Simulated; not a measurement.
# KLuO2, r2SCAN: a self-consistent calculation at fixed positions

Program: an electronic-structure code (development build), plane waves with its own PAW datasets. The cell is a known structure type with other elements put in, at an estimated volume. It was generated, and needn't be a real material.

## Input

Lengths are in Å, energies in eV and positions fractional. Keys for the starting density, mixing and convergence are left out.

```yaml
crystal:
  lattice:
    - [3.332115, 0.0, 0.0]
    - [-1.666058, 2.8857, 0.0]
    - [0.0, -1.923797, 6.25588]
  atoms:
    - { symbol: K, position: [0.0, 0.0, 0.0] }
    - { symbol: Lu, position: [0.5, 0.0, 0.5] }
    - { symbol: O, position: [0.223, 0.446, 0.669] }
    - { symbol: O, position: [0.777, 0.554, 0.331] }
kpoints:
  mp_grid: { grid: [6, 6, 3], shift: [0.0, 0.0, 0.5] }
magnetization:
  spin_polarized: false
scf:
  occupations: { method: fermi_dirac }
  lower_state_search: "off"
hamiltonian:
  pseudopotentials: { kind: paw }
  xc: r2scan
basis:
  ecutwfc: 500
```

## Result

- Free energy: -17430.0625 eV per cell, -4357.5156 eV per atom (its zero depends on the PAW datasets)
- Energy extrapolated to zero smearing: -17430.0625 eV per cell
- Valence electrons: 46
- k-points at the start of the run: 34
- Spin: not polarised

Electrons near each atom are the smooth valence density's integral over a sphere (radii in Å: K 1.40, Lu 1.40, O 0.95). The spheres may overlap, only waves up to 11 Å⁻¹ are summed, and the values aren't ionic charges.

| Atom | Electrons |
|---|---|
| K 1 | 7.91 |
| Lu 2 | 23.29 |
| O 3 | 5.77 |
| O 4 | 5.77 |

Long-wave Fourier components of the smooth valence density, as its integral over the cell times exp(-iG·r), in electrons:

| h k l | d, Å | Re | Im |
|---|---|---|---|
| 0 0 1 | 6.256 | -20.5 | 0.00 |
| 0 0 2 | 3.128 | 17.8 | 0.00 |
| 0 1 -1 | 2.852 | -10.4 | 0.00 |
| 1 0 0 | 2.852 | -10.4 | 0.00 |
| 1 -1 0 | 2.852 | -10.4 | 0.00 |
| 1 -1 1 | 2.758 | 12.8 | 0.00 |
| 0 1 0 | 2.758 | 12.8 | 0.00 |
| 1 0 -1 | 2.758 | 12.8 | 0.00 |
| 0 1 -2 | 2.458 | 25.4 | 0.00 |
| 1 0 1 | 2.458 | 25.4 | 0.00 |
| 1 -1 -1 | 2.458 | 25.4 | 0.00 |
| 0 1 1 | 2.288 | -5.22 | 0.00 |
| 1 0 -2 | 2.288 | -5.22 | 0.00 |
| 1 -1 2 | 2.288 | -5.22 | 0.00 |

This state isn't known to be the ground state.
